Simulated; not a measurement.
# As2Rh2La2, r2SCAN: a self-consistent calculation at fixed positions

Program: an electronic-structure code (development build), plane waves with its own PAW datasets. The cell is strained, with displaced atoms. It was generated, and needn't be a real material.

## Input

Lengths are in Å, energies in eV and positions fractional. Keys for the starting density, mixing and convergence are left out.

```yaml
crystal:
  lattice:
    - [-0.06284, 4.186884, -0.126846]
    - [4.35333, -0.06284, 0.078322]
    - [2.005417, 2.288479, -7.416077]
  atoms:
    - { symbol: As, position: [0.982021, 0.020953, 0.980244] }
    - { symbol: As, position: [0.731889, 0.249497, 0.568372] }
    - { symbol: Rh, position: [0.148438, 0.186157, 0.648531] }
    - { symbol: Rh, position: [0.953585, 0.374369, 0.177613] }
    - { symbol: La, position: [0.50293, 0.591265, 0.861648] }
    - { symbol: La, position: [0.345292, 0.809827, 0.336521] }
kpoints:
  mp_grid: { grid: [5, 4, 3], shift: [0.5, 0.0, 0.5] }
magnetization:
  spin_polarized: false
scf:
  occupations: { method: methfessel_paxton, width: 0.069 }
  lower_state_search: "off"
hamiltonian:
  pseudopotentials: { kind: paw }
  xc: r2scan
basis:
  ecutwfc: 500
```

## Result

- Free energy: -35094.5023 eV per cell, -5849.0837 eV per atom (its zero depends on the PAW datasets)
- Energy extrapolated to zero smearing: -35094.5026 eV per cell
- Valence electrons: 86
- k-points at the start of the run: 31
- Spin: not polarised

Electrons near each atom are the smooth valence density's integral over a sphere (radii in Å: As 1.40, Rh 1.40, La 1.40). The spheres may overlap, only waves up to 11 Å⁻¹ are summed, and the values aren't ionic charges.

| Atom | Electrons |
|---|---|
| As 1 | 14.36 |
| As 2 | 14.92 |
| Rh 3 | 16.90 |
| Rh 4 | 16.31 |
| La 5 | 8.27 |
| La 6 | 8.15 |

Long-wave Fourier components of the smooth valence density, as its integral over the cell times exp(-iG·r), in electrons:

| h k l | d, Å | Re | Im |
|---|---|---|---|
| 0 0 1 | 7.378 | -0.09 | 5.19 |
| 0 1 0 | 4.213 | 4.81 | -26.3 |
| 0 1 1 | 4.133 | 8.89 | 19.8 |
| 1 0 1 | 4.087 | 14.1 | -4.68 |
| 1 0 0 | 3.960 | 21.4 | 1.55 |
| 0 0 2 | 3.689 | 3.79 | -17.6 |
| 0 1 -1 | 3.317 | -6.70 | 2.63 |
| 1 0 2 | 3.284 | 7.42 | -8.22 |
| 0 1 2 | 3.202 | -16.4 | -0.11 |
| 1 0 -1 | 3.095 | 7.88 | 5.00 |
| 1 -1 0 | 3.057 | 0.31 | 12.3 |
| 1 1 1 | 2.973 | 0.21 | 6.57 |
| 1 -1 1 | 2.895 | 14.1 | 23.9 |
| 1 1 2 | 2.775 | 8.45 | 18.5 |

This state isn't known to be the ground state.
